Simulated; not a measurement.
# Ce3GaBr3, PBE: a self-consistent calculation at fixed positions

Program: an electronic-structure code (development build), plane waves with its own PAW datasets. The cell matches entry 8102915 of the Crystallography Open Database, at 0.994 times its volume per atom.

## Input

Lengths are in Å, energies in eV and positions fractional. Keys for the starting density, mixing and convergence are left out.

```yaml
crystal:
  lattice:
    - [5.991735, 0.0, 0.0]
    - [0.0, 5.991735, 0.0]
    - [0.0, 0.0, 5.991735]
  atoms:
    - { symbol: Ce, position: [0.5, 0.5, 0.0] }
    - { symbol: Ce, position: [0.0, 0.5, 0.5] }
    - { symbol: Ce, position: [0.5, 0.0, 0.5] }
    - { symbol: Ga, position: [0.5, 0.5, 0.5] }
    - { symbol: Br, position: [0.5, 0.0, 0.0] }
    - { symbol: Br, position: [0.0, 0.5, 0.0] }
    - { symbol: Br, position: [0.0, 0.0, 0.5] }
kpoints:
  mp_grid: { grid: [3, 3, 3], shift: [0.5, 0.5, 0.5] }
magnetization:
  spin_polarized: false
scf:
  occupations: { method: fermi_dirac }
  lower_state_search: "off"
hamiltonian:
  pseudopotentials: { kind: paw }
  xc: pbe
basis:
  ecutwfc: 420
```

## Result

- Free energy: -31867.8843 eV per cell, -4552.5549 eV per atom (its zero depends on the PAW datasets)
- Energy extrapolated to zero smearing: -31867.4718 eV per cell
- Valence electrons: 70
- k-points at the start of the run: 4
- Spin: not polarised

Electrons near each atom are the smooth valence density's integral over a sphere (radii in Å: Ce 1.40, Ga 1.40, Br 1.40). The spheres may overlap, only waves up to 11 Å⁻¹ are summed, and the values aren't ionic charges.

| Atom | Electrons |
|---|---|
| Ce 1 | 9.33 |
| Ce 2 | 9.33 |
| Ce 3 | 9.33 |
| Ga 4 | 12.21 |
| Br 5 | 6.17 |
| Br 6 | 6.17 |
| Br 7 | 6.17 |

Long-wave Fourier components of the smooth valence density, as its integral over the cell times exp(-iG·r), in electrons:

| h k l | d, Å | Re | Im |
|---|---|---|---|
| 0 0 1 | 5.992 | -15.5 | 0.00 |
| 0 1 0 | 5.992 | -15.5 | 0.00 |
| 1 0 0 | 5.992 | -15.5 | 0.00 |
| 0 1 1 | 4.237 | -0.70 | 0.00 |
| 0 1 -1 | 4.237 | -0.70 | 0.00 |
| 1 0 1 | 4.237 | -0.70 | 0.00 |
| 1 0 -1 | 4.237 | -0.70 | 0.00 |
| 1 1 0 | 4.237 | -0.70 | 0.00 |
| 1 -1 0 | 4.237 | -0.70 | 0.00 |
| 1 1 1 | 3.459 | -3.56 | 0.00 |
| 1 1 -1 | 3.459 | -3.56 | 0.00 |
| 1 -1 1 | 3.459 | -3.56 | 0.00 |
| 1 -1 -1 | 3.459 | -3.56 | 0.00 |
| 0 0 2 | 2.996 | 31.3 | 0.00 |

This state isn't known to be the ground state.
